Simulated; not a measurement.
# GeAg2S4Ba, a composed functional: a self-consistent calculation at fixed positions

Program: an electronic-structure code (development build), plane waves with its own PAW datasets. The cell is a known structure type with other elements put in, at an estimated volume, with no exact symmetry. It was generated, and needn't be a real material.

## Input

Lengths are in Å, energies in eV and positions fractional. Keys for the starting density, mixing and convergence are left out.

```yaml
crystal:
  lattice:
    - [-3.57166396, 3.34316959, 3.91277288]
    - [3.46865115, -3.44947596, 3.91557832]
    - [3.51319147, 3.39100347, -4.00331283]
  atoms:
    - { symbol: Ge, position: [0.474807, 0.51686, 0.000865] }
    - { symbol: Ag, position: [0.73491, 0.256753, 0.536849] }
    - { symbol: Ag, position: [0.257685, 0.719689, 0.490372] }
    - { symbol: S, position: [0.520086, 0.519779, 0.343071] }
    - { symbol: S, position: [0.508789, 0.883245, 0.036856] }
    - { symbol: S, position: [0.170701, 0.175244, 0.661631] }
    - { symbol: S, position: [0.852746, 0.456996, 0.003818] }
    - { symbol: Ba, position: [0.022264, 0.013876, 0.029751] }
kpoints:
  mp_grid: { grid: [4, 4, 4], shift: [0.0, 0.0, 0.0] }
magnetization:
  spin_polarized: false
scf:
  occupations: { method: tetrahedron }
  lower_state_search: "off"
hamiltonian:
  pseudopotentials: { kind: paw }
  xc:
    exchange: { pbe: { weight: 1.0, kappa: 0.903, mu: 0.2583 } }
    correlation: lda
basis:
  ecutwfc: 420
```

## Result

- Free energy: -29469.8227 eV per cell, -3683.7278 eV per atom (its zero depends on the PAW datasets)
- Valence electrons: 86
- k-points at the start of the run: 36
- Spin: not polarised

Electrons near each atom are the smooth valence density's integral over a sphere (radii in Å: Ge 1.40, Ag 1.40, S 1.32, Ba 1.40). The spheres may overlap, only waves up to 11 Å⁻¹ are summed, and the values aren't ionic charges.

| Atom | Electrons |
|---|---|
| Ge 1 | 13.77 |
| Ag 2 | 18.09 |
| Ag 3 | 18.02 |
| S 4 | 5.66 |
| S 5 | 5.50 |
| S 6 | 5.65 |
| S 7 | 5.46 |
| Ba 8 | 7.36 |

Long-wave Fourier components of the smooth valence density, as the integral over the cell of the density times exp(-iG·r), in electrons:

| h k l | d, Å | Re | Im |
|---|---|---|---|
| 1 0 -1 | 5.277 | -2.62 | -1.80 |
| 0 1 -1 | 5.173 | -10.7 | 0.36 |
| 0 1 0 | 5.142 | -12.7 | -1.33 |
| 1 0 0 | 5.035 | -11.8 | -2.36 |
| 1 -1 0 | 4.888 | -11.7 | 4.89 |
| 0 0 1 | 4.803 | -9.73 | 0.44 |
| 1 1 -1 | 3.912 | -19.4 | -4.36 |
| 1 -1 -1 | 3.490 | 31.6 | 3.80 |
| 1 -1 1 | 3.366 | 33.1 | -1.30 |
| 1 1 -2 | 3.091 | 36.4 | -0.16 |
| 0 2 -1 | 3.057 | 37.9 | 13.5 |
| 2 0 -1 | 3.052 | 36.9 | 14.2 |
| 1 1 0 | 2.979 | 35.9 | -4.85 |
| 2 -1 -1 | 2.909 | -14.4 | -10.9 |

This state isn't known to be the ground state.
